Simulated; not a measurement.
# O4Na2CdMn, r2SCAN: a self-consistent calculation at fixed positions

Program: an electronic-structure code (development build), plane waves with its own PAW datasets. The cell is a crystal's, with a point defect. It was generated, and needn't be a real material.

## Input

Lengths are in Å, energies in eV and positions fractional. Keys for the starting density, mixing and convergence are left out.

```yaml
crystal:
  lattice:
    - [2.889383, 0.031503, 0.037129]
    - [0.069839, 6.586638, 0.023222]
    - [0.062141, 0.017532, 4.930214]
  atoms:
    - { symbol: O, position: [0.235197, 0.166125, 0.72656] }
    - { symbol: O, position: [0.743802, 0.800812, 0.257794] }
    - { symbol: Na, position: [0.247696, 0.133117, 0.242008] }
    - { symbol: Na, position: [0.736016, 0.850199, 0.768909] }
    - { symbol: O, position: [0.242463, 0.586863, 0.73876] }
    - { symbol: O, position: [0.756789, 0.428813, 0.275396] }
    - { symbol: Cd, position: [0.247822, 0.642545, 0.245119] }
    - { symbol: Mn, position: [0.750946, 0.371259, 0.75082] }
kpoints:
  mp_grid: { grid: [6, 3, 4], shift: [0.0, 0.0, 0.0] }
magnetization:
  spin_polarized: false
scf:
  occupations: { method: fermi_dirac }
  lower_state_search: "off"
hamiltonian:
  pseudopotentials: { kind: paw }
  xc: r2scan
basis:
  ecutwfc: 500
```

## Result

- Free energy: -17420.0295 eV per cell, -2177.5037 eV per atom (its zero depends on the PAW datasets)
- Energy extrapolated to zero smearing: -17419.9190 eV per cell
- Valence electrons: 77
- k-points at the start of the run: 38
- Spin: not polarised

Electrons near each atom are the smooth valence density's integral over a sphere (radii in Å: O 0.95, Na 1.40, Cd 1.40, Mn 1.40). The spheres may overlap, only waves up to 11 Å⁻¹ are summed, and the values aren't ionic charges.

| Atom | Electrons |
|---|---|
| O 1 | 5.64 |
| O 2 | 5.96 |
| Na 3 | 8.36 |
| Na 4 | 8.46 |
| O 5 | 5.67 |
| O 6 | 5.67 |
| Cd 7 | 20.19 |
| Mn 8 | 14.65 |

Long-wave Fourier components of the smooth valence density, as its integral over the cell times exp(-iG·r), in electrons:

| h k l | d, Å | Re | Im |
|---|---|---|---|
| 0 1 0 | 6.585 | -15.7 | 5.82 |
| 0 0 1 | 4.929 | -0.47 | -4.19 |
| 0 1 1 | 3.959 | 14.7 | 3.47 |
| 0 1 -1 | 3.933 | -12.7 | -0.74 |
| 0 2 0 | 3.293 | -7.52 | -5.19 |
| 1 0 0 | 2.888 | 0.39 | -3.01 |
| 0 2 1 | 2.746 | -21.6 | 1.91 |
| 0 2 -1 | 2.730 | 20.6 | -1.46 |
| 1 1 0 | 2.666 | 2.46 | -1.17 |
| 1 -1 0 | 2.624 | -3.59 | 0.61 |
| 1 0 1 | 2.520 | -17.6 | -0.08 |
| 1 0 -1 | 2.465 | 17.2 | 0.30 |
| 0 0 2 | 2.465 | -47.5 | 0.13 |
| 1 1 1 | 2.371 | 2.36 | -1.12 |

This state isn't known to be the ground state.
